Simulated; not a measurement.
# Y2B4Ru6, PBE: a self-consistent calculation at fixed positions

Program: an electronic-structure code (development build), plane waves with its own PAW datasets. The cell is strained, with displaced atoms. It was generated, and needn't be a real material.

## Input

Lengths are in Å, energies in eV and positions fractional. Keys for the starting density, mixing and convergence are left out.

```yaml
crystal:
  lattice:
    - [5.502907, 0.000719, -0.000335]
    - [-2.750831, 4.763846, 0.000444]
    - [-0.000371, 0.000353, 6.079995]
  atoms:
    - { symbol: "Y", position: [0.973167, 0.005867, 0.006395] }
    - { symbol: "Y", position: [0.048379, 0.008306, 0.486086] }
    - { symbol: B, position: [0.287666, 0.610994, 0.998788] }
    - { symbol: B, position: [0.340363, 0.64911, 0.487943] }
    - { symbol: B, position: [0.617282, 0.291864, 0.997202] }
    - { symbol: B, position: [0.68726, 0.342879, 0.461771] }
    - { symbol: Ru, position: [0.52563, 0.020125, 0.291612] }
    - { symbol: Ru, position: [0.509282, 0.978532, 0.713743] }
    - { symbol: Ru, position: [0.50152, 0.490008, 0.223354] }
    - { symbol: Ru, position: [0.568178, 0.49987, 0.713993] }
    - { symbol: Ru, position: [0.010727, 0.544158, 0.254422] }
    - { symbol: Ru, position: [0.037971, 0.541033, 0.776109] }
kpoints:
  mp_grid: { grid: [4, 4, 3], shift: [0.0, 0.0, 0.0] }
magnetization:
  spin_polarized: false
scf:
  occupations: { method: fermi_dirac }
  lower_state_search: "off"
hamiltonian:
  pseudopotentials: { kind: paw }
  xc: pbe
basis:
  ecutwfc: 420
```

## Result

- Free energy: -43595.7083 eV per cell, -3632.9757 eV per atom (its zero depends on the PAW datasets)
- Energy extrapolated to zero smearing: -43595.5906 eV per cell
- Valence electrons: 130
- k-points at the start of the run: 26
- Spin: not polarised

Electrons near each atom are the smooth valence density's integral over a sphere (radii in Å: Y 1.40, B 1.15, Ru 1.40). The spheres may overlap, only waves up to 11 Å⁻¹ are summed, and the values aren't ionic charges.

| Atom | Electrons |
|---|---|
| Y 1 | 8.98 |
| Y 2 | 9.06 |
| B 3 | 3.40 |
| B 4 | 3.22 |
| B 5 | 3.02 |
| B 6 | 3.72 |
| Ru 7 | 15.77 |
| Ru 8 | 15.48 |
| Ru 9 | 15.66 |
| Ru 10 | 15.51 |
| Ru 11 | 15.67 |
| Ru 12 | 15.65 |

Long-wave Fourier components of the smooth valence density, as the integral over the cell of the density times exp(-iG·r), in electrons:

| h k l | d, Å | Re | Im |
|---|---|---|---|
| 0 0 1 | 6.080 | -5.61 | -2.13 |
| 1 0 0 | 4.766 | -13.9 | 2.87 |
| 1 -1 0 | 4.765 | -15.3 | -6.49 |
| 0 1 0 | 4.764 | -14.2 | 4.65 |
| 1 0 -1 | 3.751 | 8.94 | 0.42 |
| 1 0 1 | 3.751 | 6.24 | 0.17 |
| 1 -1 -1 | 3.751 | 4.06 | 4.84 |
| 0 1 1 | 3.750 | -9.84 | -0.41 |
| 1 -1 1 | 3.750 | 3.19 | 1.52 |
| 0 1 -1 | 3.750 | -2.53 | 0.10 |
| 0 0 2 | 3.040 | -38.2 | -1.68 |
| 2 -1 0 | 2.752 | -1.99 | 3.82 |
| 1 1 0 | 2.751 | -3.43 | 6.21 |
| 1 -2 0 | 2.751 | -4.13 | 12.7 |

This state isn't known to be the ground state.
